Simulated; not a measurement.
# SnK2Cl6, a composed functional: a self-consistent calculation at fixed positions

Program: an electronic-structure code (development build), plane waves with its own PAW datasets. The cell is strained, with displaced atoms. It was generated, and needn't be a real material.

## Input

Lengths are in Å, energies in eV and positions fractional. Keys for the starting density, mixing and convergence are left out.

```yaml
crystal:
  lattice:
    - [0.021746, 5.221031, 5.186401]
    - [5.136925, 0.116919, 5.091228]
    - [5.036348, 5.025281, 0.217496]
  atoms:
    - { symbol: Sn, position: [0.998224, 0.995704, 0.017277] }
    - { symbol: K, position: [0.233385, 0.245098, 0.271233] }
    - { symbol: K, position: [0.760991, 0.741053, 0.762192] }
    - { symbol: Cl, position: [0.743379, 0.251067, 0.235262] }
    - { symbol: Cl, position: [0.241336, 0.762096, 0.24663] }
    - { symbol: Cl, position: [0.239628, 0.743731, 0.751592] }
    - { symbol: Cl, position: [0.767564, 0.245461, 0.740447] }
    - { symbol: Cl, position: [0.239794, 0.24865, 0.751812] }
    - { symbol: Cl, position: [0.758481, 0.747656, 0.246009] }
kpoints:
  mp_grid: { grid: [2, 2, 2], shift: [0, 0, 0] }
magnetization:
  spin_polarized: false
scf:
  occupations: { method: fermi_dirac }
hamiltonian:
  pseudopotentials: { kind: paw }
  xc: { exchange: pbesol, correlation: pbesol, exx: { coeff: 0.106 } }
basis:
  ecutwfc: 420
```

## Result

The hybrid ran on the mesh above. Its free energy and density were then corrected to a 3×3×3 mesh, by adding the change that a PBEsol run showed between the two meshes.

- Free energy: -15392.1830 eV per cell, -1710.2426 eV per atom (its zero depends on the PAW datasets)
- Valence electrons: 74
- k-points at the start of the run: 8
- Spin: not polarised

Electrons near each atom are the smooth valence density's integral over a sphere (radii in Å: Sn 1.40, K 1.40, Cl 1.28). The spheres may overlap, only waves up to 11 Å⁻¹ are summed, and the values aren't ionic charges.

| Atom | Electrons |
|---|---|
| Sn 1 | 12.19 |
| K 2 | 7.78 |
| K 3 | 7.78 |
| Cl 4 | 6.21 |
| Cl 5 | 6.21 |
| Cl 6 | 6.16 |
| Cl 7 | 6.18 |
| Cl 8 | 6.19 |
| Cl 9 | 6.19 |

Long-wave Fourier components of the smooth valence density, as its integral over the cell times exp(-iG·r), in electrons:

| h k l | d, Å | Re | Im |
|---|---|---|---|
| 1 1 1 | 5.975 | 11.7 | -0.64 |
| 1 0 0 | 5.940 | 14.8 | 0.13 |
| 0 1 0 | 5.792 | 11.7 | 0.26 |
| 0 0 1 | 5.640 | 11.6 | -1.04 |
| 0 1 1 | 5.074 | 8.12 | -0.29 |
| 1 0 1 | 5.057 | 8.12 | 1.19 |
| 1 1 0 | 5.022 | 8.14 | -0.42 |
| 2 1 1 | 3.679 | 11.9 | 0.67 |
| 1 2 1 | 3.615 | 12.0 | -2.15 |
| 1 -1 0 | 3.612 | 11.9 | -0.79 |
| 1 1 2 | 3.552 | 11.7 | -4.67 |
| 1 0 -1 | 3.526 | 11.6 | 1.82 |
| 0 1 -1 | 3.457 | 11.5 | 3.20 |
| 2 0 1 | 3.109 | 6.15 | -0.58 |

This state isn't known to be the ground state.
